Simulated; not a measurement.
# Cr2O6Ca2, PBE +U: a self-consistent calculation at fixed positions

Program: an electronic-structure code (development build), plane waves with its own PAW datasets. The cell is a known structure type with other elements put in, at an estimated volume. It was generated, and needn't be a real material.

## Input

Lengths are in Å, energies in eV and positions fractional. Keys for the starting density, mixing and convergence are left out.

```yaml
crystal:
  lattice:
    - [3.85546446, 0.0, 0.0]
    - [0.0, 3.85546446, 0.0]
    - [0.0, 0.0, 7.71092893]
  atoms:
    - { symbol: Cr, position: [0.0, 0.0, 0.0], spin: 3.0 }
    - { symbol: Cr, position: [0.0, 0.0, 0.5], spin: 3.0 }
    - { symbol: O, position: [0.5, 0.0, 0.0] }
    - { symbol: O, position: [0.5, 0.0, 0.5] }
    - { symbol: O, position: [0.0, 0.5, 0.0] }
    - { symbol: O, position: [0.0, 0.5, 0.5] }
    - { symbol: O, position: [0.0, 0.0, 0.25] }
    - { symbol: O, position: [0.0, 0.0, 0.75] }
    - { symbol: Ca, position: [0.5, 0.5, 0.25] }
    - { symbol: Ca, position: [0.5, 0.5, 0.75] }
kpoints:
  mp_grid: { grid: [5, 5, 3], shift: [0.5, 0.5, 0.5] }
magnetization:
  spin_polarized: true
scf:
  occupations: { method: fermi_dirac, width: 0.0132 }
hamiltonian:
  pseudopotentials: { kind: paw }
  xc: pbe
  hubbard:
    sites: [{ species: Cr, l: d, u_eff: 6.77 }]
    projectors: all-electron-ortho-atomic
basis:
  ecutwfc: 420
```

## Result

- Free energy: -13791.3578 eV per cell, -1379.1358 eV per atom (its zero depends on the PAW datasets)
- Energy extrapolated to zero smearing: -13791.3559 eV per cell
- Valence electrons: 84
- k-points at the start of the run: 12
- Spin: collinear
- Total spin moment of the cell: about 4.0 μB

Electrons near each atom are the smooth valence density's integral over a sphere (radii in Å: Cr 1.40, O 0.95, Ca 1.40). The spheres may overlap, only waves up to 11 Å⁻¹ are summed, and the values aren't ionic charges. The spin moments are the program's own, from other spheres that don't overlap.

| Atom | Electrons | Spin moment, μB |
|---|---|---|
| Cr 1 | 14.48 | 2.27 |
| Cr 2 | 14.48 | 2.27 |
| O 3 | 5.69 | -0.25 |
| O 4 | 5.69 | -0.25 |
| O 5 | 5.69 | -0.25 |
| O 6 | 5.69 | -0.25 |
| O 7 | 5.69 | -0.26 |
| O 8 | 5.69 | -0.26 |
| Ca 9 | 8.34 | 0.01 |
| Ca 10 | 8.34 | 0.01 |

Long-wave Fourier components of the smooth valence density, as the integral over the cell of the density times exp(-iG·r), in electrons:

| h k l | d, Å | Re | Im |
|---|---|---|---|
| 0 0 2 | 3.856 | 17.9 | 0.00 |
| 0 1 0 | 3.856 | 17.9 | 0.00 |
| 1 0 0 | 3.856 | 17.9 | 0.00 |
| 0 1 2 | 2.726 | 19.1 | 0.00 |
| 0 1 -2 | 2.726 | 19.1 | 0.00 |
| 1 0 2 | 2.726 | 19.1 | 0.00 |
| 1 0 -2 | 2.726 | 19.1 | 0.00 |
| 1 1 0 | 2.726 | 19.1 | 0.00 |
| 1 -1 0 | 2.726 | 19.1 | 0.00 |
| 1 1 2 | 2.226 | -14.4 | 0.00 |
| 1 1 -2 | 2.226 | -14.4 | 0.00 |
| 1 -1 2 | 2.226 | -14.4 | 0.00 |
| 1 -1 -2 | 2.226 | -14.4 | 0.00 |
| 0 0 4 | 1.928 | 36.5 | 0.00 |

This state isn't known to be the ground state.
